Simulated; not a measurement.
# AlInF6, PBE: a self-consistent calculation at fixed positions

Program: an electronic-structure code (development build), plane waves with its own PAW datasets. The cell is a known structure type with other elements put in, then strained and with its atoms displaced. It was generated, and needn't be a real material.

## Input

Lengths are in Å, energies in eV and positions fractional. Keys for the starting density, mixing and convergence are left out.

```yaml
crystal:
  lattice:
    - [2.516788, 4.371339, 0.024605]
    - [-2.53055, 4.379285, 0.008568]
    - [-2.511748, 1.479383, 4.501161]
  atoms:
    - { symbol: Al, position: [0.043286, 0.970744, 0.002695] }
    - { symbol: In, position: [0.518213, 0.975097, 0.506841] }
    - { symbol: F, position: [0.299146, 0.782502, 0.833757] }
    - { symbol: F, position: [0.899177, 0.525361, 0.760066] }
    - { symbol: F, position: [0.583222, 0.099284, 0.767272] }
    - { symbol: F, position: [0.742335, 0.200076, 0.216105] }
    - { symbol: F, position: [0.064247, 0.516723, 0.268467] }
    - { symbol: F, position: [0.395041, 0.828412, 0.267902] }
kpoints:
  mp_grid: { grid: [4, 5, 4], shift: [0.5, 0.0, 0.5] }
magnetization:
  spin_polarized: false
scf:
  occupations: { method: fermi_dirac }
  lower_state_search: "off"
hamiltonian:
  pseudopotentials: { kind: paw }
  xc: pbe
basis:
  ecutwfc: 420
```

## Result

- Free energy: -10989.9431 eV per cell, -1373.7429 eV per atom (its zero depends on the PAW datasets)
- Energy extrapolated to zero smearing: -10989.9431 eV per cell
- Valence electrons: 58
- k-points at the start of the run: 40
- Spin: not polarised

Electrons near each atom are the smooth valence density's integral over a sphere (radii in Å: Al 1.40, In 1.40, F 0.96). The spheres may overlap, only waves up to 11 Å⁻¹ are summed, and the values aren't ionic charges.

| Atom | Electrons |
|---|---|
| Al 1 | 2.93 |
| In 2 | 12.16 |
| F 3 | 6.79 |
| F 4 | 6.79 |
| F 5 | 6.77 |
| F 6 | 6.70 |
| F 7 | 6.71 |
| F 8 | 6.77 |

Long-wave Fourier components of the smooth valence density, as its integral over the cell times exp(-iG·r), in electrons:

| h k l | d, Å | Re | Im |
|---|---|---|---|
| 0 0 1 | 4.503 | -4.33 | -0.35 |
| 1 0 0 | 4.166 | -10.0 | 1.62 |
| 0 1 1 | 4.163 | -9.04 | 1.26 |
| 1 1 0 | 4.153 | -9.60 | -1.51 |
| 1 1 1 | 3.685 | 11.9 | -4.98 |
| 0 1 0 | 3.677 | 8.00 | 5.03 |
| 1 0 -1 | 3.651 | 9.51 | 1.29 |
| 1 0 1 | 2.684 | 4.28 | -3.57 |
| 0 1 2 | 2.672 | 1.51 | -0.44 |
| 1 1 -1 | 2.664 | 11.0 | 4.19 |
| 1 2 1 | 2.529 | -9.53 | 0.01 |
| 1 -1 -1 | 2.524 | -5.13 | -2.92 |
| 2 1 0 | 2.522 | -8.34 | -1.50 |
| 1 1 2 | 2.307 | -0.17 | 0.17 |

This state isn't known to be the ground state.
